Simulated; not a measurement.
# TbSiAu3, PBE: a self-consistent calculation at fixed positions

Program: an electronic-structure code (development build), plane waves with its own PAW datasets. The cell is a known structure type with other elements put in, then strained and with its atoms displaced. It was generated, and needn't be a real material.

## Input

Lengths are in Å, energies in eV and positions fractional. Keys for the starting density, mixing and convergence are left out.

```yaml
crystal:
  lattice:
    - [4.505811, -0.011399, 0.043008]
    - [-0.011399, 4.562836, 0.007208]
    - [0.043008, 0.007208, 4.457566]
  atoms:
    - { symbol: Tb, position: [0.007649, 0.00355, 0.001488] }
    - { symbol: Si, position: [0.495604, 0.522682, 0.488733] }
    - { symbol: Au, position: [0.994322, 0.480567, 0.477055] }
    - { symbol: Au, position: [0.501726, 0.020799, 0.489465] }
    - { symbol: Au, position: [0.498461, 0.499119, 0.994567] }
kpoints:
  mp_grid: { grid: [4, 4, 4], shift: [0.5, 0.0, 0.0] }
magnetization:
  spin_polarized: false
scf:
  occupations: { method: fermi_dirac }
  lower_state_search: "off"
hamiltonian:
  pseudopotentials: { kind: paw }
  xc: pbe
basis:
  ecutwfc: 420
```

## Result

- Free energy: -50022.9726 eV per cell, -10004.5945 eV per atom (its zero depends on the PAW datasets)
- Energy extrapolated to zero smearing: -50022.5285 eV per cell
- Valence electrons: 80
- k-points at the start of the run: 32
- Spin: not polarised

Electrons near each atom are the smooth valence density's integral over a sphere (radii in Å: Tb 1.40, Si 1.40, Au 1.40). The spheres may overlap, only waves up to 11 Å⁻¹ are summed, and the values aren't ionic charges.

| Atom | Electrons |
|---|---|
| Tb 1 | 16.86 |
| Si 2 | 5.06 |
| Au 3 | 18.19 |
| Au 4 | 18.18 |
| Au 5 | 18.23 |

Long-wave Fourier components of the smooth valence density, as its integral over the cell times exp(-iG·r), in electrons:

| h k l | d, Å | Re | Im |
|---|---|---|---|
| 0 1 0 | 4.563 | -2.68 | -3.91 |
| 1 0 0 | 4.505 | -2.69 | -0.23 |
| 0 0 1 | 4.457 | -2.46 | -2.96 |
| 1 -1 0 | 3.214 | 1.26 | -0.42 |
| 1 0 1 | 3.199 | 1.32 | -2.66 |
| 1 1 0 | 3.198 | 1.38 | -1.05 |
| 0 1 1 | 3.193 | 0.72 | 3.04 |
| 0 1 -1 | 3.183 | 1.33 | 2.04 |
| 1 0 -1 | 3.138 | 1.14 | 0.17 |
| 1 -1 1 | 2.621 | 40.2 | 2.34 |
| 1 1 1 | 2.618 | 39.8 | 1.98 |
| 1 -1 -1 | 2.593 | 39.7 | -2.30 |
| 1 1 -1 | 2.579 | 39.5 | -2.62 |
| 0 2 0 | 2.281 | 34.6 | -0.52 |

This state isn't known to be the ground state.
